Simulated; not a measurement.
# Ge2Cu2Y2, r2SCAN: a self-consistent calculation at fixed positions

Program: an electronic-structure code (development build), plane waves with its own PAW datasets. The cell is a known structure type with other elements put in, then strained and with its atoms displaced. It was generated, and needn't be a real material.

## Input

Lengths are in Å, energies in eV and positions fractional. Keys for the starting density, mixing and convergence are left out.

```yaml
crystal:
  lattice:
    - [2.204698, 3.795281, 0.002018]
    - [-2.185959, 3.784462, -0.001629]
    - [0.006043, 0.000372, 7.222916]
  atoms:
    - { symbol: Ge, position: [0.335641, 0.355186, 0.83689] }
    - { symbol: Ge, position: [0.679672, 0.691915, 0.33252] }
    - { symbol: Cu, position: [0.312703, 0.333011, 0.252591] }
    - { symbol: Cu, position: [0.6861, 0.679454, 0.742517] }
    - { symbol: "Y", position: [0.057168, 0.972927, 0.002461] }
    - { symbol: "Y", position: [0.963514, 0.035892, 0.518333] }
kpoints:
  mp_grid: { grid: [5, 5, 3], shift: [0.0, 0.0, 0.5] }
magnetization:
  spin_polarized: false
scf:
  occupations: { method: gaussian, width: 0.0112 }
  lower_state_search: "off"
hamiltonian:
  pseudopotentials: { kind: paw }
  xc: r2scan
basis:
  ecutwfc: 500
```

## Result

- Free energy: -29591.3553 eV per cell, -4931.8925 eV per atom (its zero depends on the PAW datasets)
- Energy extrapolated to zero smearing: -29591.3553 eV per cell
- Valence electrons: 88
- k-points at the start of the run: 38
- Spin: not polarised

Electrons near each atom are the smooth valence density's integral over a sphere (radii in Å: Ge 1.40, Cu 1.40, Y 1.40). The spheres may overlap, only waves up to 11 Å⁻¹ are summed, and the values aren't ionic charges.

| Atom | Electrons |
|---|---|
| Ge 1 | 13.20 |
| Ge 2 | 13.14 |
| Cu 3 | 18.58 |
| Cu 4 | 18.60 |
| Y 5 | 8.89 |
| Y 6 | 8.86 |

Long-wave Fourier components of the smooth valence density, as the integral over the cell of the density times exp(-iG·r), in electrons:

| h k l | d, Å | Re | Im |
|---|---|---|---|
| 0 0 1 | 7.223 | -0.78 | 0.72 |
| 1 0 0 | 3.807 | -10.1 | -0.38 |
| 0 1 0 | 3.791 | -12.6 | 1.82 |
| 1 1 0 | 3.790 | -18.9 | 1.81 |
| 0 0 2 | 3.611 | -29.3 | 16.3 |
| 1 0 1 | 3.370 | -13.1 | -13.4 |
| 1 0 -1 | 3.366 | 12.3 | -13.0 |
| 0 1 -1 | 3.359 | 10.6 | -6.62 |
| 1 1 1 | 3.356 | 11.0 | 10.7 |
| 1 1 -1 | 3.356 | -6.65 | 5.20 |
| 0 1 1 | 3.355 | -12.5 | -7.77 |
| 1 0 2 | 2.622 | 24.5 | -9.18 |
| 1 0 -2 | 2.618 | 21.2 | 7.06 |
| 0 1 -2 | 2.617 | 24.8 | 6.74 |

This state isn't known to be the ground state.
